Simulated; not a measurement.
# Ge2Te2, r2SCANh: a self-consistent calculation at fixed positions

Program: an electronic-structure code (development build), plane waves with its own PAW datasets. The cell is strained, with displaced atoms. It was generated, and needn't be a real material.

## Input

Lengths are in Å, energies in eV and positions fractional. Keys for the starting density, mixing and convergence are left out.

```yaml
crystal:
  lattice:
    - [3.977172, 2.450458, 3.379229]
    - [-4.054067, 2.442841, 3.475154]
    - [-0.090088, -9.542433, 6.688041]
  atoms:
    - { symbol: Ge, position: [0.205939, 0.240867, 0.134076] }
    - { symbol: Ge, position: [0.214711, 0.245486, 0.613911] }
    - { symbol: Te, position: [0.740897, 0.695323, 0.380271] }
    - { symbol: Te, position: [0.807114, 0.787097, 0.893819] }
kpoints:
  mp_grid: { grid: [3, 3, 1], shift: [0, 0, 0] }
magnetization:
  spin_polarized: false
scf:
  occupations: { method: cold, width: 0.0474 }
hamiltonian:
  pseudopotentials: { kind: paw }
  xc: r2scanh
basis:
  ecutwfc: 500
```

## Result

The hybrid ran on the mesh above. Its free energy and density were then corrected to a 3×3×2 mesh, by adding the change that an r2SCAN run showed between the two meshes.

- Free energy: -22582.0242 eV per cell, -5645.5060 eV per atom (its zero depends on the PAW datasets)
- Valence electrons: 60
- k-points at the start of the run: 5
- Spin: not polarised

Electrons near each atom are the smooth valence density's integral over a sphere (radii in Å: Ge 1.40, Te 1.40). The spheres may overlap, only waves up to 11 Å⁻¹ are summed, and the values aren't ionic charges.

| Atom | Electrons |
|---|---|
| Ge 1 | 12.06 |
| Ge 2 | 12.06 |
| Te 3 | 13.81 |
| Te 4 | 13.82 |

Long-wave Fourier components of the smooth valence density, as the integral over the cell of the density times exp(-iG·r), in electrons:

| h k l | d, Å | Re | Im |
|---|---|---|---|
| 0 0 1 | 11.651 | -0.33 | -2.20 |
| 0 1 0 | 5.865 | -0.46 | 2.13 |
| 0 0 2 | 5.826 | 4.50 | 3.05 |
| 1 0 0 | 5.758 | 10.1 | 3.07 |
| 0 1 1 | 5.250 | 5.38 | 6.76 |
| 0 1 -1 | 5.228 | 6.38 | -2.61 |
| 1 0 -1 | 5.198 | 3.94 | -1.49 |
| 1 0 1 | 5.127 | 4.80 | 3.84 |
| 1 1 0 | 4.210 | -41.6 | -4.32 |
| 0 1 2 | 4.144 | -43.3 | 0.88 |
| 1 0 -2 | 4.131 | 44.2 | 5.08 |
| 0 1 -2 | 4.123 | 43.9 | 5.36 |
| 1 0 2 | 4.061 | -42.0 | 1.04 |
| 1 -1 0 | 4.015 | 43.5 | -0.28 |

This state isn't known to be the ground state.
